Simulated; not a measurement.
# Na2Cl8Mn3, a composed functional: a self-consistent calculation at fixed positions

Program: an electronic-structure code (development build), plane waves with its own PAW datasets. The cell is strained, with displaced atoms. It was generated, and needn't be a real material.

## Input

Lengths are in Å, energies in eV and positions fractional. Keys for the starting density, mixing and convergence are left out.

```yaml
crystal:
  lattice:
    - [7.490864, -0.008489, -0.028616]
    - [-3.752784, 6.447238, 0.06342]
    - [-3.772945, 2.201577, 6.543814]
  atoms:
    - { symbol: Na, position: [0.149749, 0.864586, 0.466122] }
    - { symbol: Na, position: [0.806645, 0.133287, 0.536492] }
    - { symbol: Cl, position: [0.924774, 0.101033, 0.210233] }
    - { symbol: Cl, position: [0.91478, 0.621998, 0.22011] }
    - { symbol: Cl, position: [0.40837, 0.101626, 0.218117] }
    - { symbol: Cl, position: [0.105984, 0.913401, 0.782967] }
    - { symbol: Cl, position: [0.586467, 0.920583, 0.770331] }
    - { symbol: Cl, position: [0.09229, 0.393261, 0.790354] }
    - { symbol: Mn, position: [0.514582, 0.998199, 0.004057] }
    - { symbol: Mn, position: [0.01853, 0.524988, 0.979206] }
    - { symbol: Mn, position: [0.485013, 0.473002, 0.00466] }
    - { symbol: Cl, position: [0.398607, 0.597177, 0.227166] }
    - { symbol: Cl, position: [0.582743, 0.398707, 0.772352] }
kpoints:
  mp_grid: { grid: [3, 3, 3], shift: [0.0, 0.0, 0.0] }
magnetization:
  spin_polarized: false
scf:
  occupations: { method: fermi_dirac }
  lower_state_search: "off"
hamiltonian:
  pseudopotentials: { kind: paw }
  xc: { exchange: { pbe: 0.54, slater: 0.46 }, correlation: pbe }
basis:
  ecutwfc: 420
```

## Result

- Free energy: -22968.5713 eV per cell, -1766.8132 eV per atom (its zero depends on the PAW datasets)
- Energy extrapolated to zero smearing: -22968.1509 eV per cell
- Valence electrons: 119
- k-points at the start of the run: 14
- Spin: not polarised

Electrons near each atom are the smooth valence density's integral over a sphere (radii in Å: Na 1.40, Cl 1.28, Mn 1.40). The spheres may overlap, only waves up to 11 Å⁻¹ are summed, and the values aren't ionic charges.

| Atom | Electrons |
|---|---|
| Na 1 | 8.31 |
| Na 2 | 8.28 |
| Cl 3 | 6.15 |
| Cl 4 | 6.12 |
| Cl 5 | 6.17 |
| Cl 6 | 6.16 |
| Cl 7 | 6.17 |
| Cl 8 | 6.15 |
| Mn 9 | 13.97 |
| Mn 10 | 13.96 |
| Mn 11 | 13.95 |
| Cl 12 | 6.11 |
| Cl 13 | 6.10 |

Long-wave Fourier components of the smooth valence density, as its integral over the cell times exp(-iG·r), in electrons:

| h k l | d, Å | Re | Im |
|---|---|---|---|
| 0 0 1 | 6.512 | 33.9 | 1.15 |
| 1 -1 -1 | 6.179 | -4.37 | 4.20 |
| 1 0 0 | 6.144 | -5.68 | -2.47 |
| 0 1 0 | 6.091 | -1.00 | -0.76 |
| 0 1 1 | 5.416 | -18.3 | -1.73 |
| 1 0 -1 | 5.391 | -15.9 | -3.84 |
| 1 -1 0 | 5.366 | -17.9 | -1.45 |
| 1 -1 -2 | 3.928 | -21.6 | 2.58 |
| 1 0 1 | 3.900 | -20.0 | -2.08 |
| 0 1 -1 | 3.864 | -23.6 | 0.16 |
| 2 -1 -1 | 3.745 | 2.41 | 5.98 |
| 1 -2 -1 | 3.729 | 2.93 | 6.85 |
| 1 1 0 | 3.722 | 2.36 | 9.63 |
| 0 1 2 | 3.364 | -7.47 | -3.67 |

This state isn't known to be the ground state.
